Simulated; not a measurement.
# H4K2N2O4Rh2, LDA: a self-consistent calculation at fixed positions

Program: an electronic-structure code (development build), plane waves with its own PAW datasets. The cell is a stack of two films. It was generated, and needn't be a real material.

## Input

Lengths are in Å, energies in eV and positions fractional. Keys for the starting density, mixing and convergence are left out.

```yaml
crystal:
  lattice:
    - [5.873303, -0.016216, -0.030245]
    - [-0.245763, 4.482579, -0.004188]
    - [-0.035727, -0.008209, 6.91824]
  atoms:
    - { symbol: H, position: [0.528954, 0.184791, 0.546603] }
    - { symbol: H, position: [0.765875, 0.608049, 0.239953] }
    - { symbol: H, position: [0.767193, 0.610626, 0.494041] }
    - { symbol: H, position: [0.526774, 0.187872, 0.189753] }
    - { symbol: K, position: [0.939805, 0.120444, 0.063069] }
    - { symbol: K, position: [0.35093, 0.675333, 0.363051] }
    - { symbol: "N", position: [0.429267, 0.188292, 0.062495] }
    - { symbol: "N", position: [0.869165, 0.607867, 0.365691] }
    - { symbol: O, position: [0.147234, 0.457876, 0.904261] }
    - { symbol: O, position: [0.64621, 0.349116, 0.904395] }
    - { symbol: O, position: [0.56589, 0.844333, 0.692628] }
    - { symbol: O, position: [0.06699, 0.948307, 0.693926] }
    - { symbol: Rh, position: [0.356208, 0.154893, 0.796285] }
    - { symbol: Rh, position: [0.857667, 0.646749, 0.793698] }
kpoints:
  mp_grid: { grid: [3, 4, 3], shift: [0.5, 0.0, 0.0] }
magnetization:
  spin_polarized: false
scf:
  occupations: { method: fermi_dirac }
  lower_state_search: "off"
hamiltonian:
  pseudopotentials: { kind: paw }
  xc: lda
basis:
  ecutwfc: 420
```

## Result

- Free energy: -18570.1077 eV per cell, -1326.4363 eV per atom (its zero depends on the PAW datasets)
- Energy extrapolated to zero smearing: -18569.9444 eV per cell
- Valence electrons: 90
- k-points at the start of the run: 19
- Spin: not polarised

Electrons near each atom are the smooth valence density's integral over a sphere (radii in Å: H 0.66, K 1.40, N 1.02, O 0.95, Rh 1.40). The spheres may overlap, only waves up to 11 Å⁻¹ are summed, and the values aren't ionic charges.

| Atom | Electrons |
|---|---|
| H 1 | 0.48 |
| H 2 | 0.90 |
| H 3 | 0.86 |
| H 4 | 0.88 |
| K 5 | 8.10 |
| K 6 | 7.84 |
| N 7 | 4.90 |
| N 8 | 4.97 |
| O 9 | 5.53 |
| O 10 | 5.60 |
| O 11 | 5.48 |
| O 12 | 5.53 |
| Rh 13 | 16.64 |
| Rh 14 | 16.47 |

Long-wave Fourier components of the smooth valence density, as its integral over the cell times exp(-iG·r), in electrons:

| h k l | d, Å | Re | Im |
|---|---|---|---|
| 0 0 1 | 6.918 | 15.9 | 30.9 |
| 1 0 0 | 5.863 | 0.37 | 0.02 |
| 1 0 -1 | 4.496 | 3.67 | 0.63 |
| 0 1 0 | 4.482 | -1.35 | -0.12 |
| 1 0 1 | 4.450 | 2.62 | 1.14 |
| 0 1 -1 | 3.766 | -0.34 | -23.5 |
| 0 1 1 | 3.757 | 1.57 | -14.1 |
| 1 -1 0 | 3.664 | 5.80 | -20.9 |
| 1 1 0 | 3.466 | -18.4 | 0.48 |
| 0 0 2 | 3.459 | -17.9 | 17.0 |
| 1 -1 -1 | 3.244 | -17.7 | -12.6 |
| 1 -1 1 | 3.232 | 22.2 | 2.20 |
| 1 1 -1 | 3.109 | -3.09 | 26.2 |
| 1 1 1 | 3.089 | -4.88 | -16.2 |

This state isn't known to be the ground state.
